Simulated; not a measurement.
# Ir2Br2O2, PBE +U with spin-orbit coupling: a self-consistent calculation at fixed positions

Program: an electronic-structure code (development build), plane waves with its own PAW datasets. The cell is a known structure type with other elements put in, at an estimated volume. It was generated, and needn't be a real material.

## Input

Lengths are in Å, energies in eV and positions fractional. Keys for the starting density, mixing and convergence are left out.

```yaml
crystal:
  lattice:
    - [3.613966, 0.0, 0.0]
    - [0.0, 3.613966, 0.0]
    - [0.0, 0.0, 6.937507]
  atoms:
    - { symbol: Ir, position: [0.0, 0.5, 0.1789], spin: 1, spin_axis: [0.0, 0.0, 1.0] }
    - { symbol: Ir, position: [0.5, 0.0, 0.8211], spin: -1, spin_axis: [0.0, 0.0, 1.0] }
    - { symbol: Br, position: [0.0, 0.5, 0.6183] }
    - { symbol: Br, position: [0.5, 0.0, 0.3817] }
    - { symbol: O, position: [0.0, 0.0, 0.0] }
    - { symbol: O, position: [0.5, 0.5, 0.0] }
kpoints:
  mp_grid: { grid: [5, 5, 3], shift: [0.5, 0.5, 0.0] }
magnetization:
  noncollinear: true
  spin_orbit: true
scf:
  occupations: { method: fermi_dirac }
hamiltonian:
  pseudopotentials: { kind: paw_fr }
  xc: pbe
  hubbard:
    sites: [{ species: Ir, l: d, u_eff: 2.48 }]
    projectors: all-electron-ortho-atomic
total_charge: -1
basis:
  ecutwfc: 420
```

## Result

- Free energy: -30611.4708 eV per cell, -5101.9118 eV per atom (its zero depends on the PAW datasets)
- Energy extrapolated to zero smearing: -30611.4124 eV per cell
- Valence electrons: 61
- k-points at the start of the run: 13
- Spin: spinor wavefunctions
- Total spin moment of the cell: about (0.0, 0.0, 0.0) μB

Electrons near each atom are the smooth valence density's integral over a sphere (radii in Å: Ir 1.40, Br 1.40, O 0.95). The spheres may overlap, only waves up to 11 Å⁻¹ are summed, and the values aren't ionic charges. The spin moments are the program's own, under a smooth weight round each atom that overlaps its neighbours', so an atom can show some of a neighbour's spin and they needn't add up to the total.

| Atom | Electrons | Spin moment (x, y, z), μB |
|---|---|---|
| Ir 1 | 15.79 | 0.00, 0.00, 1.20 |
| Ir 2 | 15.79 | 0.00, 0.00, -1.20 |
| Br 3 | 6.24 | 0.00, 0.00, -0.07 |
| Br 4 | 6.24 | 0.00, 0.00, 0.07 |
| O 5 | 5.62 | 0.00, 0.00, 0.00 |
| O 6 | 5.62 | 0.00, 0.00, 0.00 |

Eigenvalues of the Hubbard occupation matrices (spin and orbital together):

- Ir 1 5d: 0.31 0.34 0.38 0.86 0.89 0.93 0.97 0.98 0.98 0.99
- Ir 2 5d: 0.31 0.34 0.38 0.86 0.89 0.93 0.97 0.98 0.98 0.99

Long-wave Fourier components of the smooth valence density, as its integral over the cell times exp(-iG·r), in electrons:

| h k l | d, Å | Re | Im |
|---|---|---|---|
| 0 0 1 | 6.938 | 15.8 | 0.00 |
| 0 0 2 | 3.469 | -3.95 | 0.00 |
| 0 1 1 | 3.205 | 0.00 | 14.6 |
| 0 1 -1 | 3.205 | 0.00 | -14.6 |
| 1 0 1 | 3.205 | 0.00 | -14.6 |
| 1 0 -1 | 3.205 | 0.00 | 14.6 |
| 1 1 0 | 2.555 | -13.0 | 0.00 |
| 1 -1 0 | 2.555 | -13.0 | 0.00 |
| 0 1 2 | 2.502 | 0.00 | 16.4 |
| 0 1 -2 | 2.502 | 0.00 | -16.4 |
| 1 0 2 | 2.502 | 0.00 | -16.4 |
| 1 0 -2 | 2.502 | 0.00 | 16.4 |
| 1 1 1 | 2.398 | 3.20 | 0.00 |
| 1 1 -1 | 2.398 | 3.20 | 0.00 |

This state isn't known to be the ground state.
